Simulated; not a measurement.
# O2Ho2, LDA with spin-orbit coupling: a self-consistent calculation at fixed positions

Program: an electronic-structure code (development build), plane waves with its own PAW datasets. The cell is a known structure type with other elements put in, at an estimated volume. It was generated, and needn't be a real material.

## Input

Lengths are in Å, energies in eV and positions fractional. Keys for the starting density, mixing and convergence are left out.

```yaml
crystal:
  lattice:
    - [2.470713, 2.470713, 4.941426]
    - [4.941426, 2.470713, 2.470713]
    - [2.470713, 4.941426, 2.470713]
  atoms:
    - { symbol: O, position: [0.25, 0.25, 0.25] }
    - { symbol: O, position: [0.75, 0.75, 0.75] }
    - { symbol: Ho, position: [0.0, 0.0, 0.0], spin: 4, spin_axis: [0.40825, 0.8165, 0.40825] }
    - { symbol: Ho, position: [0.5, 0.5, 0.5], spin: 4, spin_axis: [0.40825, 0.8165, 0.40825] }
kpoints:
  mp_grid: { grid: [6, 6, 6], shift: [0.0, 0.0, 0.0] }
magnetization:
  noncollinear: true
  spin_orbit: true
scf:
  occupations: { method: fermi_dirac }
hamiltonian:
  pseudopotentials: { kind: paw_fr }
  xc: lda
basis:
  ecutwfc: 420
```

## Result

- Free energy: -23341.9900 eV per cell, -5835.4975 eV per atom (its zero depends on the PAW datasets)
- Energy extrapolated to zero smearing: -23341.7741 eV per cell
- Valence electrons: 54
- k-points at the start of the run: 68
- Spin: spinor wavefunctions
- Total spin moment of the cell: about (0.0, 6.5, 0.0) μB

Electrons near each atom are the smooth valence density's integral over a sphere (radii in Å: O 0.95, Ho 1.40). The spheres may overlap, only waves up to 11 Å⁻¹ are summed, and the values aren't ionic charges. The spin moments are the program's own, under a smooth weight round each atom that overlaps its neighbours', so an atom can show some of a neighbour's spin and they needn't add up to the total.

| Atom | Electrons | Spin moment (x, y, z), μB |
|---|---|---|
| O 1 | 5.60 | 0.00, 0.04, 0.00 |
| O 2 | 5.60 | 0.00, 0.04, 0.00 |
| Ho 3 | 19.00 | 0.01, 3.17, 0.01 |
| Ho 4 | 19.00 | 0.01, 3.17, 0.01 |

Long-wave Fourier components of the smooth valence density, as the integral over the cell of the density times exp(-iG·r), in electrons:

| h k l | d, Å | Re | Im |
|---|---|---|---|
| 1 0 1 | 2.853 | 17.6 | 0.00 |
| 1 1 0 | 2.853 | 17.6 | 0.00 |
| 0 1 1 | 2.853 | 17.6 | 0.00 |
| 2 2 2 | 2.853 | 17.6 | 0.00 |
| 1 2 1 | 2.471 | 31.1 | 0.00 |
| 2 1 1 | 2.471 | 31.1 | 0.00 |
| 1 1 2 | 2.471 | 31.1 | 0.00 |
| 0 1 -1 | 1.747 | 20.4 | 0.00 |
| 1 0 -1 | 1.747 | 20.4 | 0.00 |
| 1 -1 0 | 1.747 | 20.4 | 0.00 |
| 3 2 3 | 1.747 | 20.4 | 0.00 |
| 2 3 3 | 1.747 | 20.4 | 0.00 |
| 3 3 2 | 1.747 | 20.4 | 0.00 |
| 1 3 2 | 1.490 | 8.46 | 0.00 |

This state isn't known to be the ground state. An open f shell has many self-consistent states, and a run often ends in a higher one.
